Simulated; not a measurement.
# Se3Pt3SbIn, PBE: a self-consistent calculation at fixed positions

Program: an electronic-structure code (development build), plane waves with its own PAW datasets. The cell is a stack of two films. It was generated, and needn't be a real material.

## Input

Lengths are in Å, energies in eV and positions fractional. Keys for the starting density, mixing and convergence are left out.

```yaml
crystal:
  lattice:
    - [4.294983, -0.056097, 0.068487]
    - [2.196073, -3.7924, -0.002341]
    - [0.21271, 0.131205, 13.596333]
  atoms:
    - { symbol: Se, position: [0.319539, 0.1419, 0.14626] }
    - { symbol: Se, position: [0.646362, 0.481675, 0.341025] }
    - { symbol: Se, position: [0.981119, 0.82589, 0.542582] }
    - { symbol: Pt, position: [0.649701, 0.470401, 0.042433] }
    - { symbol: Pt, position: [0.989303, 0.805963, 0.241857] }
    - { symbol: Pt, position: [0.292228, 0.161736, 0.444122] }
    - { symbol: Sb, position: [0.164879, 0.927942, 0.672427] }
    - { symbol: In, position: [0.188675, 0.934048, 0.929597] }
kpoints:
  mp_grid: { grid: [5, 5, 2], shift: [0.5, 0.0, 0.0] }
magnetization:
  spin_polarized: false
scf:
  occupations: { method: gaussian, width: 0.0118 }
  lower_state_search: "off"
hamiltonian:
  pseudopotentials: { kind: paw }
  xc: pbe
basis:
  ecutwfc: 420
```

## Result

- Free energy: -66054.4461 eV per cell, -8256.8058 eV per atom (its zero depends on the PAW datasets)
- Energy extrapolated to zero smearing: -66054.4458 eV per cell
- Valence electrons: 130
- k-points at the start of the run: 26
- Spin: not polarised

Electrons near each atom are the smooth valence density's integral over a sphere (radii in Å: Se 1.40, Pt 1.40, Sb 1.40, In 1.40). The spheres may overlap, only waves up to 11 Å⁻¹ are summed, and the values aren't ionic charges.

| Atom | Electrons |
|---|---|
| Se 1 | 14.79 |
| Se 2 | 14.77 |
| Se 3 | 15.33 |
| Pt 4 | 16.82 |
| Pt 5 | 16.63 |
| Pt 6 | 16.66 |
| Sb 7 | 13.35 |
| In 8 | 11.40 |

Long-wave Fourier components of the smooth valence density, as its integral over the cell times exp(-iG·r), in electrons:

| h k l | d, Å | Re | Im |
|---|---|---|---|
| 0 0 1 | 13.589 | -8.14 | -31.4 |
| 0 0 2 | 6.795 | 12.7 | -9.78 |
| 0 0 3 | 4.530 | 6.26 | 2.47 |
| 1 1 0 | 3.772 | 16.7 | -12.4 |
| 0 1 0 | 3.763 | 17.1 | 6.80 |
| 1 0 0 | 3.687 | 9.92 | -18.0 |
| 1 1 1 | 3.651 | 10.1 | -3.36 |
| 0 1 -1 | 3.645 | -0.13 | -19.3 |
| 1 1 -1 | 3.617 | 2.85 | -26.9 |
| 0 1 1 | 3.608 | -18.7 | 7.81 |
| 1 0 1 | 3.592 | -4.11 | 14.8 |
| 1 0 -1 | 3.525 | -22.7 | -4.86 |
| 0 0 4 | 3.397 | 2.45 | 7.87 |
| 1 1 2 | 3.323 | 7.57 | -6.21 |

This state isn't known to be the ground state.
